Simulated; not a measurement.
# HoBi2Cr2, r2SCAN: a self-consistent calculation at fixed positions

Program: an electronic-structure code (development build), plane waves with its own PAW datasets. The cell is a known structure type with other elements put in, at an estimated volume. It was generated, and needn't be a real material.

## Input

Lengths are in Å, energies in eV and positions fractional. Keys for the starting density, mixing and convergence are left out.

```yaml
crystal:
  lattice:
    - [2.364155, 4.094833, 0.0]
    - [-2.364155, 4.094833, 0.0]
    - [0.0, 0.0, 7.64936]
  atoms:
    - { symbol: Ho, position: [0.0, 0.0, 0.0] }
    - { symbol: Bi, position: [0.6667, 0.6666, 0.24119] }
    - { symbol: Bi, position: [0.3333, 0.3334, 0.75881] }
    - { symbol: Cr, position: [0.6667, 0.6666, 0.6308] }
    - { symbol: Cr, position: [0.3333, 0.3334, 0.3692] }
kpoints:
  mp_grid: { grid: [5, 5, 3], shift: [0.0, 0.0, 0.0] }
magnetization:
  spin_polarized: false
scf:
  occupations: { method: fermi_dirac }
  lower_state_search: standard
hamiltonian:
  pseudopotentials: { kind: paw }
  xc: r2scan
basis:
  ecutwfc: 500
```

## Result

- Free energy: -42911.0323 eV per cell, -8582.2065 eV per atom (its zero depends on the PAW datasets)
- Energy extrapolated to zero smearing: -42910.6697 eV per cell
- Valence electrons: 79
- k-points at the start of the run: 24
- Spin: not polarised

Electrons near each atom are the smooth valence density's integral over a sphere (radii in Å: Ho 1.40, Bi 1.40, Cr 1.40). The spheres may overlap, only waves up to 11 Å⁻¹ are summed, and the values aren't ionic charges.

| Atom | Electrons |
|---|---|
| Ho 1 | 18.80 |
| Bi 2 | 12.98 |
| Bi 3 | 12.98 |
| Cr 4 | 12.81 |
| Cr 5 | 12.81 |

Long-wave Fourier components of the smooth valence density, as its integral over the cell times exp(-iG·r), in electrons:

| h k l | d, Å | Re | Im |
|---|---|---|---|
| 0 0 1 | 7.649 | 2.96 | 0.00 |
| 0 1 0 | 4.095 | -5.39 | 0.00 |
| 1 0 0 | 4.095 | -5.37 | 0.00 |
| 1 1 0 | 4.095 | -5.37 | 0.00 |
| 0 0 2 | 3.825 | -5.70 | 0.00 |
| 0 1 1 | 3.610 | 24.7 | 0.00 |
| 0 1 -1 | 3.610 | 18.4 | 0.00 |
| 1 0 1 | 3.610 | 24.7 | 0.00 |
| 1 0 -1 | 3.610 | 18.4 | 0.00 |
| 1 1 1 | 3.610 | 18.4 | 0.00 |
| 1 1 -1 | 3.610 | 24.7 | 0.00 |
| 0 1 2 | 2.795 | 37.5 | 0.00 |
| 0 1 -2 | 2.795 | 4.14 | 0.00 |
| 1 0 2 | 2.795 | 37.5 | 0.00 |

This state isn't known to be the ground state.
